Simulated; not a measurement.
# Ca2Si2K2S8, r2SCAN: a self-consistent calculation at fixed positions

Program: an electronic-structure code (development build), plane waves with its own PAW datasets. The cell is a known structure type with other elements put in, at an estimated volume. It was generated, and needn't be a real material.

## Input

Lengths are in Å, energies in eV and positions fractional. Keys for the starting density, mixing and convergence are left out.

```yaml
crystal:
  lattice:
    - [6.404169, 0.0, 0.0]
    - [0.0, 6.55964, 0.0]
    - [-2.61395, 0.0, 8.126867]
  atoms:
    - { symbol: Ca, position: [0.27007, 0.21137, 0.44926] }
    - { symbol: Ca, position: [0.72993, 0.71137, 0.55074] }
    - { symbol: Si, position: [0.7165, 0.1785, 0.32] }
    - { symbol: Si, position: [0.2835, 0.6785, 0.68] }
    - { symbol: K, position: [0.2251, 0.1914, 0.934] }
    - { symbol: K, position: [0.7749, 0.6914, 0.066] }
    - { symbol: S, position: [0.4811, 0.9418, 0.7095] }
    - { symbol: S, position: [0.5189, 0.4418, 0.2905] }
    - { symbol: S, position: [0.5205, 0.4424, 0.7267] }
    - { symbol: S, position: [0.4795, 0.9424, 0.2733] }
    - { symbol: S, position: [0.9116, 0.1777, 0.1645] }
    - { symbol: S, position: [0.0884, 0.6777, 0.8355] }
    - { symbol: S, position: [0.0858, 0.6324, 0.4343] }
    - { symbol: S, position: [0.9142, 0.1324, 0.5657] }
kpoints:
  mp_grid: { grid: [3, 3, 3], shift: [0.5, 0.0, 0.5] }
magnetization:
  spin_polarized: false
scf:
  occupations: { method: fermi_dirac, width: 0.0313 }
  lower_state_search: "off"
hamiltonian:
  pseudopotentials: { kind: paw }
  xc: r2scan
basis:
  ecutwfc: 500
```

## Result

- Free energy: -15271.1520 eV per cell, -1090.7966 eV per atom (its zero depends on the PAW datasets)
- Energy extrapolated to zero smearing: -15271.1300 eV per cell
- Valence electrons: 94
- k-points at the start of the run: 10
- Spin: not polarised

Electrons near each atom are the smooth valence density's integral over a sphere (radii in Å: Ca 1.40, Si 1.40, K 1.40, S 1.32). The spheres may overlap, only waves up to 11 Å⁻¹ are summed, and the values aren't ionic charges.

| Atom | Electrons |
|---|---|
| Ca 1 | 8.46 |
| Ca 2 | 8.46 |
| Si 3 | 4.26 |
| Si 4 | 4.26 |
| K 5 | 7.82 |
| K 6 | 7.82 |
| S 7 | 5.41 |
| S 8 | 5.41 |
| S 9 | 5.41 |
| S 10 | 5.41 |
| S 11 | 5.44 |
| S 12 | 5.44 |
| S 13 | 5.42 |
| S 14 | 5.42 |

Long-wave Fourier components of the smooth valence density, as its integral over the cell times exp(-iG·r), in electrons:

| h k l | d, Å | Re | Im |
|---|---|---|---|
| 0 0 1 | 8.127 | -13.7 | 0.00 |
| 1 0 0 | 6.097 | -3.61 | 0.00 |
| 1 0 -1 | 5.804 | -3.01 | 0.00 |
| 0 1 1 | 5.104 | -7.82 | -2.29 |
| 0 1 -1 | 5.104 | 7.82 | 2.29 |
| 1 1 0 | 4.466 | -14.5 | -3.40 |
| 1 -1 0 | 4.466 | 14.5 | -3.40 |
| 1 1 -1 | 4.347 | 1.02 | -3.15 |
| 1 -1 -1 | 4.347 | -1.02 | -3.15 |
| 1 0 1 | 4.287 | 10.3 | 0.00 |
| 0 0 2 | 4.063 | 4.56 | 0.00 |
| 1 0 -2 | 3.992 | -5.12 | 0.00 |
| 1 1 1 | 3.589 | -1.09 | -2.32 |
| 1 -1 1 | 3.589 | 1.09 | -2.32 |

This state isn't known to be the ground state.
